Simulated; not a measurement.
# Si3Se4Pt2Mg2, a composed functional: a self-consistent calculation at fixed positions

Program: an electronic-structure code (development build), plane waves with its own PAW datasets. The system is an isolated atom, molecule or cluster in a periodic box.

## Input

Lengths are in Å, energies in eV and positions fractional. Keys for the starting density, mixing and convergence are left out.

```yaml
crystal:
  lattice:
    - [14.727434, 0.0, 0.0]
    - [0.0, 13.72773, 0.0]
    - [0.0, 0.0, 14.123302]
  atoms:
    - { symbol: Si, position: [0.275255262, 0.565723838, 0.287029454] }
    - { symbol: Se, position: [0.349541944, 0.42840548, 0.329146923] }
    - { symbol: Si, position: [0.468109113, 0.449051107, 0.712970546] }
    - { symbol: Si, position: [0.724744738, 0.59762724, 0.429145766] }
    - { symbol: Pt, position: [0.473656464, 0.448191366, 0.428689712] }
    - { symbol: Pt, position: [0.502306628, 0.693738105, 0.292809306] }
    - { symbol: Mg, position: [0.670868068, 0.332159089, 0.566836709] }
    - { symbol: Mg, position: [0.510289902, 0.704699648, 0.566892605] }
    - { symbol: Se, position: [0.429048996, 0.545367609, 0.572616856] }
    - { symbol: Se, position: [0.543831223, 0.295300352, 0.465146971] }
    - { symbol: Se, position: [0.593789864, 0.564961602, 0.340419814] }
kpoints:
  mp_grid: { grid: [1, 1, 1], shift: [0, 0, 0] }
magnetization:
  spin_polarized: false
scf:
  occupations: { method: fermi_dirac, width: 0.0401 }
hamiltonian:
  pseudopotentials: { kind: paw }
  xc: { exchange: pbe, correlation: pbe, exx: { coeff: 0.33 } }
basis:
  ecutwfc: 420
```

## Result

- Free energy: -52673.4307 eV per cell, -4788.4937 eV per atom (its zero depends on the PAW datasets)
- Valence electrons: 132
- k-points at the start of the run: 1
- Spin: not polarised

Electrons near each atom are the smooth valence density's integral over a sphere (radii in Å: Si 1.40, Se 1.40, Pt 1.40, Mg 1.40). The spheres may overlap, only waves up to 11 Å⁻¹ are summed, and the values aren't ionic charges.

| Atom | Electrons |
|---|---|
| Si 1 | 2.82 |
| Se 2 | 15.14 |
| Si 3 | 2.65 |
| Si 4 | 2.76 |
| Pt 5 | 17.07 |
| Pt 6 | 16.84 |
| Mg 7 | 8.75 |
| Mg 8 | 8.70 |
| Se 9 | 15.03 |
| Se 10 | 15.06 |
| Se 11 | 15.11 |

Long-wave Fourier components of the smooth valence density, as its integral over the cell times exp(-iG·r), in electrons:

| h k l | d, Å | Re | Im |
|---|---|---|---|
| 1 0 0 | 14.727 | -106 | -0.76 |
| 0 0 1 | 14.123 | -88.7 | -42.0 |
| 0 1 0 | 13.728 | -88.2 | 2.74 |
| 1 0 1 | 10.194 | 66.7 | 27.1 |
| 1 0 -1 | 10.194 | 77.9 | -36.2 |
| 1 1 0 | 10.042 | 70.0 | 2.05 |
| 1 -1 0 | 10.042 | 66.9 | 13.8 |
| 0 1 1 | 9.844 | 68.7 | 38.0 |
| 0 1 -1 | 9.844 | 48.5 | -20.8 |
| 1 1 1 | 8.184 | -55.7 | -18.0 |
| 1 1 -1 | 8.184 | -47.5 | 1.92 |
| 1 -1 1 | 8.184 | -29.9 | -27.2 |
| 1 -1 -1 | 8.184 | -54.4 | 33.0 |
| 2 0 0 | 7.364 | 56.2 | 1.22 |

This state isn't known to be the ground state.
